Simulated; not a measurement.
# FeCo, PBE: a self-consistent calculation at fixed positions

Program: an electronic-structure code (development build), plane waves with its own PAW datasets. The cell is a known structure type with other elements put in, at an estimated volume, with no exact symmetry. It was generated, and needn't be a real material.

## Input

Lengths are in Å, energies in eV and positions fractional. Keys for the starting density, mixing and convergence are left out.

```yaml
crystal:
  lattice:
    - [3.53749557, 2.01680335, 1.85720561]
    - [1.79221224, 3.75512809, 1.74832932]
    - [1.79741336, 2.03716339, 3.65338223]
  atoms:
    - { symbol: Fe, position: [0.982282621, 0.027072906, 0.980324235], spin: 3.11, spin_axis: [0.0, 0.0, 1.0] }
    - { symbol: Co, position: [0.495236906, 0.539307181, 0.481820518], spin: 2.33, spin_axis: [0.86603, 0.0, -0.5] }
kpoints:
  mp_grid: { grid: [8, 8, 8], shift: [0.5, 0.5, 0.0] }
magnetization:
  noncollinear: true
  spin_orbit: false
scf:
  occupations: { method: fermi_dirac, width: 0.0994 }
hamiltonian:
  pseudopotentials: { kind: paw }
  xc: pbe
basis:
  ecutwfc: 420
```

## Result

The moments were held by a constraint that the input above leaves out: spin_locking {"lock_directions": true}.

- Free energy: -9606.2342 eV per cell, -4803.1171 eV per atom (its zero depends on the PAW datasets)
- Energy extrapolated to zero smearing: -9606.1740 eV per cell
- Valence electrons: 33
- k-points at the start of the run: 256
- Spin: spinor wavefunctions
- Total spin moment of the cell: about (1.0, 0.0, 1.5) μB

Electrons near each atom are the smooth valence density's integral over a sphere (radii in Å: Fe 1.40, Co 1.39). The spheres may overlap, only waves up to 11 Å⁻¹ are summed, and the values aren't ionic charges. The spin moments are the program's own, under a smooth weight round each atom that overlaps its neighbours', so an atom can show some of a neighbour's spin and they needn't add up to the total.

| Atom | Electrons | Spin moment (x, y, z), μB |
|---|---|---|
| Fe 1 | 15.96 | 0.00, 0.00, 2.07 |
| Co 2 | 16.90 | 1.03, 0.00, -0.58 |

Long-wave Fourier components of the smooth valence density, as its integral over the cell times exp(-iG·r), in electrons:

| h k l | d, Å | Re | Im |
|---|---|---|---|
| 1 1 1 | 4.274 | -1.06 | 2.36 |
| 0 0 1 | 2.188 | -1.18 | -0.04 |
| 0 1 0 | 2.150 | -1.00 | 0.97 |
| 2 2 2 | 2.137 | 18.7 | -0.90 |
| 1 0 0 | 2.090 | -1.24 | 0.68 |
| 1 1 0 | 2.076 | 18.2 | -2.62 |
| 1 0 1 | 2.065 | 18.0 | 3.40 |
| 0 1 1 | 2.030 | 18.0 | -1.67 |
| 1 1 2 | 1.839 | 16.3 | 1.54 |
| 1 2 1 | 1.802 | 15.6 | -3.75 |
| 2 1 1 | 1.755 | 15.5 | 0.66 |
| 2 1 2 | 1.662 | -1.44 | 1.70 |
| 2 2 1 | 1.657 | -0.73 | 2.54 |
| 1 2 2 | 1.653 | -0.93 | 1.98 |
